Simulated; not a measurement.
# Au3Y2, PBE: a self-consistent calculation at fixed positions

Program: an electronic-structure code (development build), plane waves with its own PAW datasets. The cell is a known structure type with other elements put in, at an estimated volume. It was generated, and needn't be a real material.

## Input

Lengths are in Å, energies in eV and positions fractional. Keys for the starting density, mixing and convergence are left out.

```yaml
crystal:
  lattice:
    - [0.0, 5.215132, 0.0]
    - [4.584659, 0.0, 0.0]
    - [2.292329, 2.607566, -4.704095]
  atoms:
    - { symbol: Au, position: [0.0, 0.0, 0.0] }
    - { symbol: Au, position: [0.2536, 0.5, 0.0] }
    - { symbol: Au, position: [0.7464, 0.5, 0.0] }
    - { symbol: "Y", position: [0.697, 0.197, 0.606] }
    - { symbol: "Y", position: [0.303, 0.803, 0.394] }
kpoints:
  mp_grid: { grid: [4, 5, 4], shift: [0.0, 0.0, 0.5] }
magnetization:
  spin_polarized: false
scf:
  occupations: { method: gaussian, width: 0.0786 }
  lower_state_search: "off"
hamiltonian:
  pseudopotentials: { kind: paw }
  xc: pbe
basis:
  ecutwfc: 420
```

## Result

- Free energy: -47148.0711 eV per cell, -9429.6142 eV per atom (its zero depends on the PAW datasets)
- Energy extrapolated to zero smearing: -47148.0626 eV per cell
- Valence electrons: 79
- k-points at the start of the run: 26
- Spin: not polarised

Electrons near each atom are the smooth valence density's integral over a sphere (radii in Å: Au 1.40, Y 1.40). The spheres may overlap, only waves up to 11 Å⁻¹ are summed, and the values aren't ionic charges.

| Atom | Electrons |
|---|---|
| Au 1 | 18.02 |
| Au 2 | 18.09 |
| Au 3 | 18.09 |
| Y 4 | 8.79 |
| Y 5 | 8.79 |

Long-wave Fourier components of the smooth valence density, as its integral over the cell times exp(-iG·r), in electrons:

| h k l | d, Å | Re | Im |
|---|---|---|---|
| 0 0 1 | 4.704 | 34.2 | 0.00 |
| 1 0 0 | 4.561 | 9.60 | 0.00 |
| 1 0 1 | 4.561 | 9.60 | 0.00 |
| 0 1 0 | 4.121 | -9.93 | 0.00 |
| 0 1 1 | 4.121 | -9.93 | 0.00 |
| 1 1 1 | 3.443 | 1.75 | 0.00 |
| 1 -1 0 | 3.443 | 1.75 | 0.00 |
| 1 1 0 | 2.779 | 18.8 | 0.00 |
| 1 1 2 | 2.779 | 18.8 | 0.00 |
| 1 -1 1 | 2.779 | 18.8 | 0.00 |
| 1 -1 -1 | 2.779 | 18.8 | 0.00 |
| 1 0 2 | 2.688 | 17.6 | 0.00 |
| 1 0 -1 | 2.688 | 17.6 | 0.00 |
| 2 0 1 | 2.608 | -1.34 | 0.00 |

This state isn't known to be the ground state.
